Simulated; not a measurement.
# V2O2I2, PBE: a self-consistent calculation at fixed positions

Program: an electronic-structure code (development build), plane waves with its own PAW datasets. The cell is a known structure type with other elements put in, then strained and with its atoms displaced. It was generated, and needn't be a real material.

## Input

Lengths are in Å, energies in eV and positions fractional. Keys for the starting density, mixing and convergence are left out.

```yaml
crystal:
  lattice:
    - [3.895655, -0.009955, -0.009513]
    - [-0.009955, 3.955286, -0.037966]
    - [-0.018044, -0.072009, 7.431455]
  atoms:
    - { symbol: V, position: [0.94678, 0.477327, 0.136012] }
    - { symbol: V, position: [0.525855, 0.967186, 0.833516] }
    - { symbol: O, position: [0.963771, 0.993727, 0.994245] }
    - { symbol: O, position: [0.546592, 0.534164, 0.02455] }
    - { symbol: I, position: [0.958271, 0.473854, 0.647575] }
    - { symbol: I, position: [0.471194, 0.995097, 0.362009] }
kpoints:
  mp_grid: { grid: [5, 5, 3], shift: [0.5, 0.5, 0.5] }
magnetization:
  spin_polarized: true
scf:
  occupations: { method: fermi_dirac, width: 0.0104 }
hamiltonian:
  pseudopotentials: { kind: paw }
  xc: pbe
basis:
  ecutwfc: 420
```

## Result

- Free energy: -21985.1604 eV per cell, -3664.1934 eV per atom (its zero depends on the PAW datasets)
- Energy extrapolated to zero smearing: -21985.1596 eV per cell
- Valence electrons: 72
- k-points at the start of the run: 38
- Spin: collinear
- Total spin moment of the cell: about 4.0 μB

Electrons near each atom are the smooth valence density's integral over a sphere (radii in Å: V 1.40, O 0.95, I 1.40). The spheres may overlap, only waves up to 11 Å⁻¹ are summed, and the values aren't ionic charges. The spin moments are the program's own, from other spheres that don't overlap.

| Atom | Electrons | Spin moment, μB |
|---|---|---|
| V 1 | 12.19 | 1.34 |
| V 2 | 11.73 | 1.88 |
| O 3 | 5.56 | -0.14 |
| O 4 | 5.63 | -0.15 |
| I 5 | 15.12 | -0.08 |
| I 6 | 15.11 | -0.08 |

Long-wave Fourier components of the smooth valence density, as its integral over the cell times exp(-iG·r), in electrons:

| h k l | d, Å | Re | Im |
|---|---|---|---|
| 0 0 1 | 7.430 | 5.91 | 1.21 |
| 0 1 0 | 3.955 | 0.24 | 0.28 |
| 1 0 0 | 3.896 | -0.59 | 8.39 |
| 0 0 2 | 3.715 | -1.45 | -1.91 |
| 0 1 -1 | 3.519 | -1.20 | 4.58 |
| 0 1 1 | 3.463 | -2.55 | -0.16 |
| 1 0 -1 | 3.457 | 4.72 | 0.72 |
| 1 0 1 | 3.443 | -0.85 | 8.73 |
| 1 -1 0 | 2.782 | -25.3 | -0.51 |
| 1 1 0 | 2.768 | -24.7 | -10.7 |
| 0 1 -2 | 2.734 | 2.55 | -32.9 |
| 1 0 -2 | 2.695 | -3.59 | 30.2 |
| 0 1 2 | 2.682 | -5.25 | 33.8 |
| 1 0 2 | 2.682 | 7.63 | -28.7 |

This state isn't known to be the ground state.
